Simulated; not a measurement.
# YB2, PBE: a self-consistent calculation at fixed positions

Program: an electronic-structure code (development build), plane waves with its own PAW datasets. The cell is a known structure type with other elements put in, at an estimated volume. It was generated, and needn't be a real material.

## Input

Lengths are in Å, energies in eV and positions fractional. Keys for the starting density, mixing and convergence are left out.

```yaml
crystal:
  lattice:
    - [3.431801, 0.0, 0.0]
    - [-1.715901, 2.972029, 0.0]
    - [0.0, 0.0, 3.709571]
  atoms:
    - { symbol: "Y", position: [0.0, 0.0, 0.0] }
    - { symbol: B, position: [0.3333, 0.6667, 0.5] }
    - { symbol: B, position: [0.6666, 0.3333, 0.5] }
kpoints:
  mp_grid: { grid: [6, 6, 5], shift: [0.0, 0.0, 0.0] }
magnetization:
  spin_polarized: false
scf:
  occupations: { method: fermi_dirac, width: 0.0195 }
  lower_state_search: "off"
hamiltonian:
  pseudopotentials: { kind: paw }
  xc: pbe
basis:
  ecutwfc: 420
```

## Result

- Free energy: -4162.0529 eV per cell, -1387.3510 eV per atom (its zero depends on the PAW datasets)
- Energy extrapolated to zero smearing: -4162.0511 eV per cell
- Valence electrons: 17
- k-points at the start of the run: 39
- Spin: not polarised

Electrons near each atom are the smooth valence density's integral over a sphere (radii in Å: Y 1.40, B 1.15). The spheres may overlap, only waves up to 11 Å⁻¹ are summed, and the values aren't ionic charges.

| Atom | Electrons |
|---|---|
| Y 1 | 9.09 |
| B 2 | 2.82 |
| B 3 | 2.82 |

Long-wave Fourier components of the smooth valence density, as its integral over the cell times exp(-iG·r), in electrons:

| h k l | d, Å | Re | Im |
|---|---|---|---|
| 0 0 1 | 3.710 | 2.94 | 0.00 |
| 0 1 0 | 2.972 | 3.81 | 0.00 |
| 1 0 0 | 2.972 | 3.81 | 0.00 |
| 1 -1 0 | 2.972 | 3.81 | 0.00 |
| 0 1 1 | 2.319 | 4.53 | 0.00 |
| 0 1 -1 | 2.319 | 4.53 | 0.00 |
| 1 0 1 | 2.319 | 4.53 | 0.00 |
| 1 0 -1 | 2.319 | 4.53 | 0.00 |
| 1 -1 1 | 2.319 | 4.53 | 0.00 |
| 1 -1 -1 | 2.319 | 4.53 | 0.00 |
| 0 0 2 | 1.855 | 2.91 | 0.00 |
| 1 1 0 | 1.716 | 2.28 | 0.00 |
| 1 -2 0 | 1.716 | 2.28 | 0.00 |
| 2 -1 0 | 1.716 | 2.28 | 0.00 |

This state isn't known to be the ground state.
